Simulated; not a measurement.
# Si8Sr4, a composed functional: a self-consistent calculation at fixed positions

Program: an electronic-structure code (development build), plane waves with its own PAW datasets. The cell matches entry 2107402 of the Crystallography Open Database, at 1.034 times its volume per atom.

## Input

Lengths are in Å, energies in eV and positions fractional. Keys for the starting density, mixing and convergence are left out.

```yaml
crystal:
  lattice:
    - [6.58828946, 0.0, 0.0]
    - [0.0, 6.58828946, 0.0]
    - [0.0, 0.0, 6.58828946]
  atoms:
    - { symbol: Si, position: [0.8269, 0.8269, 0.8269] }
    - { symbol: Si, position: [0.9231, 0.0769, 0.5769] }
    - { symbol: Si, position: [0.6731, 0.1731, 0.3269] }
    - { symbol: Si, position: [0.5769, 0.9231, 0.0769] }
    - { symbol: Si, position: [0.3269, 0.6731, 0.1731] }
    - { symbol: Si, position: [0.4231, 0.4231, 0.4231] }
    - { symbol: Si, position: [0.1731, 0.3269, 0.6731] }
    - { symbol: Si, position: [0.0769, 0.5769, 0.9231] }
    - { symbol: Sr, position: [0.125, 0.125, 0.125] }
    - { symbol: Sr, position: [0.625, 0.375, 0.875] }
    - { symbol: Sr, position: [0.375, 0.875, 0.625] }
    - { symbol: Sr, position: [0.875, 0.625, 0.375] }
kpoints:
  mp_grid: { grid: [3, 3, 3], shift: [0.0, 0.0, 0.0] }
magnetization:
  spin_polarized: false
scf:
  occupations: { method: fermi_dirac }
  lower_state_search: "off"
hamiltonian:
  pseudopotentials: { kind: paw }
  xc:
    exchange: { pbe: { weight: 1.0, kappa: 0.674, mu: 0.1766 } }
    correlation: pbe
basis:
  ecutwfc: 420
```

## Result

- Free energy: -19094.7274 eV per cell, -1591.2273 eV per atom (its zero depends on the PAW datasets)
- Energy extrapolated to zero smearing: -19094.6860 eV per cell
- Valence electrons: 72
- k-points at the start of the run: 4
- Spin: not polarised

Electrons near each atom are the smooth valence density's integral over a sphere (radii in Å: Si 1.40, Sr 1.40). The spheres may overlap, only waves up to 11 Å⁻¹ are summed, and the values aren't ionic charges.

| Atom | Electrons |
|---|---|
| Si 1 | 3.38 |
| Si 2 | 3.38 |
| Si 3 | 3.38 |
| Si 4 | 3.38 |
| Si 5 | 3.38 |
| Si 6 | 3.38 |
| Si 7 | 3.38 |
| Si 8 | 3.38 |
| Sr 9 | 8.04 |
| Sr 10 | 8.04 |
| Sr 11 | 8.04 |
| Sr 12 | 8.04 |

Long-wave Fourier components of the smooth valence density, as its integral over the cell times exp(-iG·r), in electrons:

| h k l | d, Å | Re | Im |
|---|---|---|---|
| 0 1 1 | 4.659 | 0.00 | -5.86 |
| 0 1 -1 | 4.659 | 0.00 | -5.86 |
| 1 0 1 | 4.659 | 0.00 | -5.86 |
| 1 0 -1 | 4.659 | 0.00 | 5.86 |
| 1 1 0 | 4.659 | 0.00 | -5.86 |
| 1 -1 0 | 4.659 | 0.00 | -5.86 |
| 1 1 1 | 3.804 | 3.79 | 3.79 |
| 1 1 -1 | 3.804 | 3.79 | -3.79 |
| 1 -1 1 | 3.804 | 3.79 | -3.79 |
| 1 -1 -1 | 3.804 | 3.79 | 3.79 |
| 0 1 2 | 2.946 | 0.00 | -14.0 |
| 0 1 -2 | 2.946 | 0.00 | 14.0 |
| 0 2 1 | 2.946 | -14.0 | 0.00 |
| 0 2 -1 | 2.946 | 14.0 | 0.00 |

This state isn't known to be the ground state.
